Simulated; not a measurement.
# InDyAg2, r2SCAN: a self-consistent calculation at fixed positions

Program: an electronic-structure code (development build), plane waves with its own PAW datasets. The cell is a known structure type with other elements put in, at an estimated volume. It was generated, and needn't be a real material.

## Input

Lengths are in Å, energies in eV and positions fractional. Keys for the starting density, mixing and convergence are left out.

```yaml
crystal:
  lattice:
    - [0.0, 3.441754, 3.441754]
    - [3.441754, 0.0, 3.441754]
    - [3.441754, 3.441754, 0.0]
  atoms:
    - { symbol: In, position: [0.5, 0.5, 0.5] }
    - { symbol: Dy, position: [0.0, 0.0, 0.0] }
    - { symbol: Ag, position: [0.25, 0.25, 0.25] }
    - { symbol: Ag, position: [0.75, 0.75, 0.75] }
kpoints:
  mp_grid: { grid: [5, 5, 5], shift: [0.0, 0.0, 0.0] }
magnetization:
  spin_polarized: false
scf:
  occupations: { method: fermi_dirac }
  lower_state_search: standard
hamiltonian:
  pseudopotentials: { kind: paw }
  xc: r2scan
basis:
  ecutwfc: 500
```

## Result

- Free energy: -31434.6148 eV per cell, -7858.6537 eV per atom (its zero depends on the PAW datasets)
- Energy extrapolated to zero smearing: -31434.4351 eV per cell
- Valence electrons: 71
- k-points at the start of the run: 63 (the crystal's symmetry wasn't imposed)
- Spin: not polarised

Electrons near each atom are the smooth valence density's integral over a sphere (radii in Å: In 1.40, Dy 1.40, Ag 1.40). The spheres may overlap, only waves up to 11 Å⁻¹ are summed, and the values aren't ionic charges.

| Atom | Electrons |
|---|---|
| In 1 | 11.53 |
| Dy 2 | 17.89 |
| Ag 3 | 18.18 |
| Ag 4 | 18.18 |

Long-wave Fourier components of the smooth valence density, as its integral over the cell times exp(-iG·r), in electrons:

| h k l | d, Å | Re | Im |
|---|---|---|---|
| 0 1 0 | 3.974 | 5.59 | 0.00 |
| 1 0 0 | 3.974 | 5.59 | 0.00 |
| 0 0 1 | 3.974 | 5.59 | 0.00 |
| 1 1 1 | 3.974 | 5.59 | 0.00 |
| 0 1 1 | 3.442 | -5.42 | 0.00 |
| 1 0 1 | 3.442 | -5.42 | 0.00 |
| 1 1 0 | 3.442 | -5.42 | 0.00 |
| 1 -1 0 | 2.434 | 37.8 | 0.00 |
| 0 1 -1 | 2.434 | 37.8 | 0.00 |
| 1 0 -1 | 2.434 | 37.8 | 0.00 |
| 1 2 1 | 2.434 | 37.8 | 0.00 |
| 2 1 1 | 2.434 | 37.8 | 0.00 |
| 1 1 2 | 2.434 | 37.8 | 0.00 |
| 0 2 1 | 2.075 | 4.09 | 0.00 |

This state isn't known to be the ground state.
